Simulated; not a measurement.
# IBi2HoAg4, r2SCAN +U: a self-consistent calculation at fixed positions

Program: an electronic-structure code (development build), plane waves with its own PAW datasets. The cell is a known structure type with other elements put in, at an estimated volume. It was generated, and needn't be a real material.

## Input

Lengths are in Å, energies in eV and positions fractional. Keys for the starting density, mixing and convergence are left out.

```yaml
crystal:
  lattice:
    - [4.286714, 0.0, 0.0]
    - [0.0, 4.286714, 0.0]
    - [0.0, 0.0, 10.513585]
  atoms:
    - { symbol: I, position: [0.0, 0.0, 0.5] }
    - { symbol: Bi, position: [0.5, 0.5, 0.7416] }
    - { symbol: Bi, position: [0.5, 0.5, 0.2584] }
    - { symbol: Ho, position: [0.0, 0.0, 0.0] }
    - { symbol: Ag, position: [0.5, 0.0, 0.858] }
    - { symbol: Ag, position: [0.0, 0.5, 0.858] }
    - { symbol: Ag, position: [0.5, 0.0, 0.142] }
    - { symbol: Ag, position: [0.0, 0.5, 0.142] }
kpoints:
  mp_grid: { grid: [4, 4, 2], shift: [0.5, 0.5, 0.0] }
magnetization:
  spin_polarized: false
scf:
  occupations: { method: fermi_dirac }
hamiltonian:
  pseudopotentials: { kind: paw }
  xc: r2scan
  hubbard:
    projectors: all-electron-ortho-atomic
    sites: [{ species: Ho, l: f, u_eff: 7.4 }]
basis:
  ecutwfc: 500
```

## Result

- Free energy: -74084.4759 eV per cell, -9260.5595 eV per atom (its zero depends on the PAW datasets)
- Energy extrapolated to zero smearing: -74084.3803 eV per cell
- Valence electrons: 144
- k-points at the start of the run: 16 (the crystal's symmetry wasn't imposed)
- Spin: not polarised

Electrons near each atom are the smooth valence density's integral over a sphere (radii in Å: I 1.40, Bi 1.40, Ho 1.40, Ag 1.40). The spheres may overlap, only waves up to 11 Å⁻¹ are summed, and the values aren't ionic charges.

| Atom | Electrons |
|---|---|
| I 1 | 15.04 |
| Bi 2 | 13.25 |
| Bi 3 | 13.25 |
| Ho 4 | 19.39 |
| Ag 5 | 18.62 |
| Ag 6 | 18.62 |
| Ag 7 | 18.62 |
| Ag 8 | 18.62 |

Eigenvalues of the Hubbard occupation matrices (for one spin):

- Ho 4 4f: 0.01 0.07 1.00 1.00 1.00 1.00 1.00

Long-wave Fourier components of the smooth valence density, as its integral over the cell times exp(-iG·r), in electrons:

| h k l | d, Å | Re | Im |
|---|---|---|---|
| 0 0 1 | 10.514 | 48.1 | 0.00 |
| 0 0 2 | 5.257 | -5.45 | 0.00 |
| 0 1 0 | 4.287 | 8.04 | 0.00 |
| 1 0 0 | 4.287 | 8.04 | 0.00 |
| 0 1 1 | 3.969 | 4.38 | 0.00 |
| 0 1 -1 | 3.969 | 4.38 | 0.00 |
| 1 0 1 | 3.969 | 4.38 | 0.00 |
| 1 0 -1 | 3.969 | 4.38 | 0.00 |
| 0 0 3 | 3.505 | -43.5 | 0.00 |
| 0 1 2 | 3.322 | 42.7 | 0.00 |
| 0 1 -2 | 3.322 | 42.7 | 0.00 |
| 1 0 2 | 3.322 | 42.7 | 0.00 |
| 1 0 -2 | 3.322 | 42.7 | 0.00 |
| 1 1 0 | 3.031 | -11.1 | 0.00 |

This state isn't known to be the ground state.
